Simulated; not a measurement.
# MgAlF5, PBE: a self-consistent calculation at fixed positions

Program: an electronic-structure code (development build), plane waves with its own PAW datasets. The cell is strained, with displaced atoms. It was generated, and needn't be a real material.

## Input

Lengths are in Å, energies in eV and positions fractional. Keys for the starting density, mixing and convergence are left out.

```yaml
crystal:
  lattice:
    - [0.056622, 0.01583, 3.447736]
    - [3.599324, -2.984576, 1.768266]
    - [3.550836, 2.994232, -1.652113]
  atoms:
    - { symbol: Mg, position: [0.952325, 8.9e-05, 0.988429] }
    - { symbol: Al, position: [0.992121, 0.49059, 0.475342] }
    - { symbol: F, position: [0.961422, 0.73891, 0.723245] }
    - { symbol: F, position: [0.004291, 0.268115, 0.273784] }
    - { symbol: F, position: [0.51964, 0.492038, 0.512691] }
    - { symbol: F, position: [0.703604, 0.778691, 0.2408] }
    - { symbol: F, position: [0.231597, 0.23598, 0.765032] }
kpoints:
  mp_grid: { grid: [6, 4, 4], shift: [0.0, 0.5, 0.0] }
magnetization:
  spin_polarized: false
scf:
  occupations: { method: fermi_dirac }
  lower_state_search: "off"
hamiltonian:
  pseudopotentials: { kind: paw }
  xc: pbe
basis:
  ecutwfc: 420
```

## Result

- Free energy: -6510.9924 eV per cell, -930.1418 eV per atom (its zero depends on the PAW datasets)
- Energy extrapolated to zero smearing: -6510.9924 eV per cell
- Valence electrons: 48
- k-points at the start of the run: 48
- Spin: not polarised

Electrons near each atom are the smooth valence density's integral over a sphere (radii in Å: Mg 1.40, Al 1.40, F 0.96). The spheres may overlap, only waves up to 11 Å⁻¹ are summed, and the values aren't ionic charges.

| Atom | Electrons |
|---|---|
| Mg 1 | 9.32 |
| Al 2 | 8.43 |
| F 3 | 6.84 |
| F 4 | 6.91 |
| F 5 | 6.91 |
| F 6 | 6.87 |
| F 7 | 6.86 |

Long-wave Fourier components of the smooth valence density, as its integral over the cell times exp(-iG·r), in electrons:

| h k l | d, Å | Re | Im |
|---|---|---|---|
| 0 0 1 | 4.598 | -0.60 | 0.93 |
| 0 1 0 | 4.587 | 1.00 | -0.43 |
| 0 1 1 | 3.574 | 14.4 | -0.05 |
| 1 1 0 | 3.145 | -1.77 | -0.35 |
| 1 0 -1 | 3.065 | 0.83 | -1.09 |
| 1 0 0 | 2.999 | 11.7 | 3.78 |
| 0 1 -1 | 2.997 | 13.2 | 0.09 |
| 1 1 -1 | 2.976 | 11.4 | 2.14 |
| 1 1 1 | 2.332 | -7.61 | 2.22 |
| 1 2 0 | 2.318 | -9.07 | 1.28 |
| 0 0 2 | 2.299 | -7.09 | 0.43 |
| 0 2 0 | 2.294 | -7.01 | 1.72 |
| 1 -1 -1 | 2.265 | -8.69 | 0.37 |
| 1 0 -2 | 2.257 | -7.84 | -0.19 |

This state isn't known to be the ground state.
